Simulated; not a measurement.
# SO10ZnSrB2Sn, revPBE: a self-consistent calculation at fixed positions

Program: an electronic-structure code (development build), plane waves with its own PAW datasets. The cell is a stack of two films. It was generated, and needn't be a real material.

## Input

Lengths are in Å, energies in eV and positions fractional. Keys for the starting density, mixing and convergence are left out.

```yaml
crystal:
  lattice:
    - [5.034895, 0.004896, -0.023449]
    - [2.521687, 4.403619, -0.020361]
    - [-0.048741, -0.020729, 10.55294]
  atoms:
    - { symbol: S, position: [0.235761, 0.329256, 0.173906] }
    - { symbol: O, position: [0.094731, 0.134547, 0.129444] }
    - { symbol: O, position: [0.105511, 0.618148, 0.124962] }
    - { symbol: O, position: [0.280351, 0.300279, 0.318772] }
    - { symbol: O, position: [0.584851, 0.130081, 0.124481] }
    - { symbol: Zn, position: [0.954101, 0.974856, 0.072519] }
    - { symbol: Sr, position: [0.099605, 0.907743, 0.641228] }
    - { symbol: O, position: [0.619847, 0.963884, 0.51828] }
    - { symbol: O, position: [0.494676, 0.465103, 0.504855] }
    - { symbol: O, position: [0.104742, 0.339967, 0.518573] }
    - { symbol: O, position: [0.523831, 0.871234, 0.780413] }
    - { symbol: O, position: [0.680814, 0.361137, 0.776536] }
    - { symbol: O, position: [0.054526, 0.517433, 0.776035] }
    - { symbol: B, position: [0.432742, 0.245874, 0.532183] }
    - { symbol: B, position: [0.795789, 0.562197, 0.756708] }
    - { symbol: Sn, position: [0.412562, 0.225271, 0.910926] }
kpoints:
  mp_grid: { grid: [4, 4, 2], shift: [0.0, 0.0, 0.5] }
magnetization:
  spin_polarized: false
scf:
  occupations: { method: fermi_dirac }
  lower_state_search: "off"
hamiltonian:
  pseudopotentials: { kind: paw }
  xc: revpbe
basis:
  ecutwfc: 420
```

## Result

- Free energy: -19797.9144 eV per cell, -1237.3696 eV per atom (its zero depends on the PAW datasets)
- Energy extrapolated to zero smearing: -19797.7913 eV per cell
- Valence electrons: 108
- k-points at the start of the run: 16
- Spin: not polarised

Electrons near each atom are the smooth valence density's integral over a sphere (radii in Å: S 1.32, O 0.95, Zn 1.40, Sr 1.40, B 1.15, Sn 1.40). The spheres may overlap, only waves up to 11 Å⁻¹ are summed, and the values aren't ionic charges.

| Atom | Electrons |
|---|---|
| S 1 | 9.54 |
| O 2 | 6.27 |
| O 3 | 6.24 |
| O 4 | 5.74 |
| O 5 | 5.95 |
| Zn 6 | 14.59 |
| Sr 7 | 8.04 |
| O 8 | 5.80 |
| O 9 | 5.71 |
| O 10 | 5.56 |
| O 11 | 5.78 |
| O 12 | 5.79 |
| O 13 | 6.03 |
| B 14 | 5.73 |
| B 15 | 5.48 |
| Sn 16 | 12.24 |

Long-wave Fourier components of the smooth valence density, as its integral over the cell times exp(-iG·r), in electrons:

| h k l | d, Å | Re | Im |
|---|---|---|---|
| 0 0 1 | 10.553 | 10.7 | 8.57 |
| 0 0 2 | 5.276 | 3.84 | -18.5 |
| 0 1 0 | 4.401 | 7.06 | -22.9 |
| 1 1 0 | 4.374 | -10.9 | 20.9 |
| 1 0 0 | 4.367 | 0.28 | -13.5 |
| 0 1 -1 | 4.068 | 17.6 | -0.27 |
| 0 1 1 | 4.056 | 3.46 | -10.4 |
| 1 1 -1 | 4.055 | -5.91 | 9.83 |
| 1 0 -1 | 4.044 | 15.3 | 8.73 |
| 1 1 1 | 4.026 | 10.0 | 8.85 |
| 1 0 1 | 4.026 | -1.59 | -9.44 |
| 0 0 3 | 3.518 | -25.6 | -15.3 |
| 0 1 -2 | 3.386 | 1.90 | 9.65 |
| 1 1 -2 | 3.384 | 2.82 | 25.7 |

This state isn't known to be the ground state.
